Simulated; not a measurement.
# Eu4O6, r2SCAN: a self-consistent calculation at fixed positions

Program: an electronic-structure code (development build), plane waves with its own PAW datasets. The cell is a known structure type with other elements put in, then strained and with its atoms displaced. It was generated, and needn't be a real material.

## Input

Lengths are in Å, energies in eV and positions fractional. Keys for the starting density, mixing and convergence are left out.

```yaml
crystal:
  lattice:
    - [-0.050504, 6.309368, -0.005817]
    - [6.086544, -0.050504, 0.042854]
    - [2.987684, 3.13355, -4.375238]
  atoms:
    - { symbol: Eu, position: [0.754582, 0.250977, 0.502119] }
    - { symbol: Eu, position: [0.241458, 0.754672, 0.504229] }
    - { symbol: Eu, position: [0.007768, 0.003701, 0.997171] }
    - { symbol: Eu, position: [0.49762, 0.497561, 0.000295] }
    - { symbol: O, position: [0.739376, 0.229564, 0.003535] }
    - { symbol: O, position: [0.236967, 0.267046, 0.998016] }
    - { symbol: O, position: [0.264404, 0.76719, 0.001656] }
    - { symbol: O, position: [0.770754, 0.734824, 0.999045] }
    - { symbol: O, position: [0.247303, 0.244318, 0.511222] }
    - { symbol: O, position: [0.755241, 0.749319, 0.499279] }
kpoints:
  mp_grid: { grid: [4, 4, 4], shift: [0.0, 0.0, 0.0] }
magnetization:
  spin_polarized: false
scf:
  occupations: { method: fermi_dirac }
  lower_state_search: standard
hamiltonian:
  pseudopotentials: { kind: paw }
  xc: r2scan
basis:
  ecutwfc: 500
```

## Result

- Free energy: -38516.5697 eV per cell, -3851.6570 eV per atom (its zero depends on the PAW datasets)
- Energy extrapolated to zero smearing: -38516.2979 eV per cell
- Valence electrons: 104
- k-points at the start of the run: 36
- Spin: not polarised

Electrons near each atom are the smooth valence density's integral over a sphere (radii in Å: Eu 1.40, O 0.95). The spheres may overlap, only waves up to 11 Å⁻¹ are summed, and the values aren't ionic charges.

| Atom | Electrons |
|---|---|
| Eu 1 | 14.44 |
| Eu 2 | 14.44 |
| Eu 3 | 15.16 |
| Eu 4 | 15.05 |
| O 5 | 5.64 |
| O 6 | 5.68 |
| O 7 | 5.65 |
| O 8 | 5.65 |
| O 9 | 5.66 |
| O 10 | 5.65 |

Long-wave Fourier components of the smooth valence density, as its integral over the cell times exp(-iG·r), in electrons:

| h k l | d, Å | Re | Im |
|---|---|---|---|
| 1 0 1 | 5.129 | -0.38 | -0.57 |
| 1 0 0 | 5.121 | 1.68 | -0.83 |
| 0 1 0 | 5.036 | 0.68 | -0.48 |
| 0 1 1 | 4.971 | -0.07 | -0.24 |
| 1 -1 0 | 4.416 | 11.0 | -1.35 |
| 0 0 1 | 4.393 | 11.2 | 0.97 |
| 1 1 1 | 4.345 | 10.9 | 0.11 |
| 2 0 1 | 3.154 | 30.8 | -0.14 |
| 1 -1 1 | 3.132 | 30.2 | 0.96 |
| 1 1 0 | 3.103 | 29.9 | -0.36 |
| 1 -1 -1 | 3.097 | 29.8 | 0.34 |
| 1 1 2 | 3.076 | 29.7 | -0.69 |
| 0 2 1 | 3.043 | 30.0 | -1.03 |
| 2 -1 1 | 2.691 | 4.47 | -0.67 |

This state isn't known to be the ground state.
